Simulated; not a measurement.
# IrCd2Na3O6, a composed functional: a self-consistent calculation at fixed positions

Program: an electronic-structure code (development build), plane waves with its own PAW datasets. The cell matches entry 2002775 of the Crystallography Open Database, at 0.989 times its volume per atom.

## Input

Lengths are in Å, energies in eV and positions fractional. Keys for the starting density, mixing and convergence are left out.

```yaml
crystal:
  lattice:
    - [2.820705, 4.872852, 0.0]
    - [2.820705, -4.872852, 0.0]
    - [1.93369, 0.0, -5.327223]
  atoms:
    - { symbol: Ir, position: [0.0, 0.0, 0.0] }
    - { symbol: Cd, position: [0.66744, 0.33256, 0.0] }
    - { symbol: Cd, position: [0.33256, 0.66744, 0.0] }
    - { symbol: Na, position: [0.5, 0.5, 0.5] }
    - { symbol: Na, position: [0.8322, 0.1678, 0.5] }
    - { symbol: Na, position: [0.1678, 0.8322, 0.5] }
    - { symbol: O, position: [0.6362, 0.9292, 0.2153] }
    - { symbol: O, position: [0.0708, 0.3638, 0.7847] }
    - { symbol: O, position: [0.3638, 0.0708, 0.7847] }
    - { symbol: O, position: [0.9292, 0.6362, 0.2153] }
    - { symbol: O, position: [0.7788, 0.7788, 0.7946] }
    - { symbol: O, position: [0.2212, 0.2212, 0.2054] }
kpoints:
  mp_grid: { grid: [4, 4, 4], shift: [0.0, 0.0, 0.5] }
magnetization:
  spin_polarized: false
scf:
  occupations: { method: methfessel_paxton, width: 0.0757 }
  lower_state_search: "off"
hamiltonian:
  pseudopotentials: { kind: paw }
  xc: { exchange: rpw86, correlation: lyp }
basis:
  ecutwfc: 420
```

## Result

- Free energy: -36527.8770 eV per cell, -3043.9898 eV per atom (its zero depends on the PAW datasets)
- Energy extrapolated to zero smearing: -36527.8769 eV per cell
- Valence electrons: 120
- k-points at the start of the run: 20
- Spin: not polarised

Electrons near each atom are the smooth valence density's integral over a sphere (radii in Å: Ir 1.40, Cd 1.40, Na 1.40, O 0.95). The spheres may overlap, only waves up to 11 Å⁻¹ are summed, and the values aren't ionic charges.

| Atom | Electrons |
|---|---|
| Ir 1 | 16.45 |
| Cd 2 | 18.83 |
| Cd 3 | 18.83 |
| Na 4 | 8.48 |
| Na 5 | 8.46 |
| Na 6 | 8.46 |
| O 7 | 5.68 |
| O 8 | 5.68 |
| O 9 | 5.68 |
| O 10 | 5.68 |
| O 11 | 5.69 |
| O 12 | 5.69 |

Long-wave Fourier components of the smooth valence density, as its integral over the cell times exp(-iG·r), in electrons:

| h k l | d, Å | Re | Im |
|---|---|---|---|
| 0 0 1 | 5.327 | 32.4 | 0.00 |
| 1 -1 0 | 4.873 | 1.18 | 0.00 |
| 0 1 0 | 4.658 | 1.19 | 0.00 |
| 1 0 0 | 4.658 | 1.19 | 0.00 |
| 0 1 1 | 4.182 | -0.04 | 0.00 |
| 1 0 1 | 4.182 | -0.04 | 0.00 |
| 1 -1 1 | 3.595 | -2.24 | 0.00 |
| 1 -1 -1 | 3.595 | -2.24 | 0.00 |
| 0 1 -1 | 3.079 | -4.67 | 0.00 |
| 1 0 -1 | 3.079 | -4.67 | 0.00 |
| 1 1 1 | 2.782 | 13.4 | 0.00 |
| 1 -2 0 | 2.770 | 13.4 | 0.00 |
| 2 -1 0 | 2.770 | 13.4 | 0.00 |
| 0 1 2 | 2.685 | -7.14 | 0.00 |

This state isn't known to be the ground state.
